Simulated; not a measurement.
# Si4N4, PBE: a self-consistent calculation at fixed positions

Program: an electronic-structure code (development build), plane waves with its own PAW datasets. The cell is a known structure type with other elements put in, then strained and with its atoms displaced. It was generated, and needn't be a real material.

## Input

Lengths are in Å, energies in eV and positions fractional. Keys for the starting density, mixing and convergence are left out.

```yaml
crystal:
  lattice:
    - [6.382609, 0.002014, 0.00444]
    - [0.000991, 3.199709, 0.018638]
    - [0.003226, 0.027527, 4.690909]
  atoms:
    - { symbol: Si, position: [0.038513, 0.257938, 0.641796] }
    - { symbol: Si, position: [0.463337, 0.710176, 0.137618] }
    - { symbol: Si, position: [0.543685, 0.249675, 0.861598] }
    - { symbol: Si, position: [0.972096, 0.765376, 0.375728] }
    - { symbol: "N", position: [0.174143, 0.259947, 0.115675] }
    - { symbol: "N", position: [0.322427, 0.795726, 0.639446] }
    - { symbol: "N", position: [0.671808, 0.246245, 0.36899] }
    - { symbol: "N", position: [0.813283, 0.777909, 0.879668] }
kpoints:
  mp_grid: { grid: [3, 6, 4], shift: [0.5, 0.5, 0.0] }
magnetization:
  spin_polarized: false
scf:
  occupations: { method: gaussian, width: 0.1962 }
  lower_state_search: "off"
hamiltonian:
  pseudopotentials: { kind: paw }
  xc: pbe
basis:
  ecutwfc: 420
```

## Result

- Free energy: -4065.5894 eV per cell, -508.1987 eV per atom (its zero depends on the PAW datasets)
- Energy extrapolated to zero smearing: -4065.5423 eV per cell
- Valence electrons: 36
- k-points at the start of the run: 36
- Spin: not polarised

Electrons near each atom are the smooth valence density's integral over a sphere (radii in Å: Si 1.40, N 1.02). The spheres may overlap, only waves up to 11 Å⁻¹ are summed, and the values aren't ionic charges.

| Atom | Electrons |
|---|---|
| Si 1 | 3.61 |
| Si 2 | 3.54 |
| Si 3 | 3.57 |
| Si 4 | 3.57 |
| N 5 | 4.48 |
| N 6 | 4.48 |
| N 7 | 4.47 |
| N 8 | 4.48 |

Long-wave Fourier components of the smooth valence density, as its integral over the cell times exp(-iG·r), in electrons:

| h k l | d, Å | Re | Im |
|---|---|---|---|
| 1 0 0 | 6.383 | -0.23 | 0.01 |
| 0 0 1 | 4.691 | 0.54 | 0.41 |
| 1 0 1 | 3.782 | 0.63 | 0.02 |
| 1 0 -1 | 3.777 | -0.02 | 0.03 |
| 0 1 0 | 3.200 | 1.21 | -0.25 |
| 2 0 0 | 3.191 | -4.16 | -0.74 |
| 1 1 0 | 2.861 | -0.15 | -0.05 |
| 1 -1 0 | 2.860 | 0.06 | 0.07 |
| 0 1 1 | 2.658 | -7.21 | 1.17 |
| 2 0 1 | 2.640 | -6.49 | -0.54 |
| 2 0 -1 | 2.637 | 5.27 | 0.39 |
| 0 1 -1 | 2.629 | 6.16 | -1.06 |
| 1 1 1 | 2.455 | -5.39 | 0.29 |
| 1 -1 -1 | 2.452 | 6.75 | 1.26 |

This state isn't known to be the ground state.
